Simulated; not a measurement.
# O7Sc2Si2B, PBE: a self-consistent calculation at fixed positions

Program: an electronic-structure code (development build), plane waves with its own PAW datasets. The cell is a crystal's, with a point defect. It was generated, and needn't be a real material.

## Input

Lengths are in Å, energies in eV and positions fractional. Keys for the starting density, mixing and convergence are left out.

```yaml
crystal:
  lattice:
    - [3.491805, 4.258755, -0.230377]
    - [3.532482, -4.289882, 0.210488]
    - [1.131824, 0.231934, -4.695642]
  atoms:
    - { symbol: O, position: [0.354188, 0.099932, 0.815723] }
    - { symbol: O, position: [0.904196, 0.61563, 0.235563] }
    - { symbol: O, position: [0.597046, 0.889132, 0.233191] }
    - { symbol: O, position: [0.08935, 0.403398, 0.791216] }
    - { symbol: O, position: [0.975744, 0.955429, 0.529173] }
    - { symbol: O, position: [0.403046, 0.39659, 0.290196] }
    - { symbol: O, position: [0.593526, 0.606865, 0.740675] }
    - { symbol: Sc, position: [0.306052, 0.698983, 3.2e-05] }
    - { symbol: Sc, position: [0.685086, 0.330481, 0.032315] }
    - { symbol: Si, position: [0.231367, 0.224672, 0.58422] }
    - { symbol: Si, position: [0.756632, 0.782268, 0.375979] }
    - { symbol: B, position: [0.765051, 0.893392, 0.985881] }
kpoints:
  mp_grid: { grid: [4, 4, 4], shift: [0.0, 0.0, 0.0] }
magnetization:
  spin_polarized: false
scf:
  occupations: { method: fermi_dirac }
  lower_state_search: "off"
hamiltonian:
  pseudopotentials: { kind: paw }
  xc: pbe
basis:
  ecutwfc: 420
```

## Result

- Free energy: -9675.6056 eV per cell, -806.3005 eV per atom (its zero depends on the PAW datasets)
- Energy extrapolated to zero smearing: -9675.5316 eV per cell
- Valence electrons: 75
- k-points at the start of the run: 36
- Spin: not polarised

Electrons near each atom are the smooth valence density's integral over a sphere (radii in Å: O 0.95, Sc 1.40, Si 1.40, B 1.15). The spheres may overlap, only waves up to 11 Å⁻¹ are summed, and the values aren't ionic charges.

| Atom | Electrons |
|---|---|
| O 1 | 5.79 |
| O 2 | 5.98 |
| O 3 | 6.23 |
| O 4 | 5.81 |
| O 5 | 5.74 |
| O 6 | 5.91 |
| O 7 | 5.73 |
| Sc 8 | 9.77 |
| Sc 9 | 9.92 |
| Si 10 | 6.31 |
| Si 11 | 8.37 |
| B 12 | 3.80 |

Long-wave Fourier components of the smooth valence density, as its integral over the cell times exp(-iG·r), in electrons:

| h k l | d, Å | Re | Im |
|---|---|---|---|
| 0 1 0 | 5.412 | -7.74 | 4.39 |
| 1 0 0 | 5.240 | -7.85 | 1.75 |
| 0 0 1 | 4.674 | 12.9 | -1.00 |
| 1 -1 0 | 4.258 | 5.11 | -0.68 |
| 1 0 1 | 4.013 | 0.19 | 2.44 |
| 0 1 1 | 3.778 | -1.41 | 1.15 |
| 1 1 0 | 3.411 | -1.16 | 1.21 |
| 0 1 -1 | 3.338 | -12.8 | -1.68 |
| 1 -1 1 | 3.320 | -18.6 | 1.85 |
| 1 1 1 | 3.134 | 15.2 | -2.74 |
| 1 0 -1 | 3.127 | -16.2 | -2.75 |
| 1 -1 -1 | 2.999 | -14.0 | -1.90 |
| 0 2 0 | 2.706 | 1.17 | 4.65 |
| 1 -2 0 | 2.652 | 10.6 | 0.65 |

This state isn't known to be the ground state.
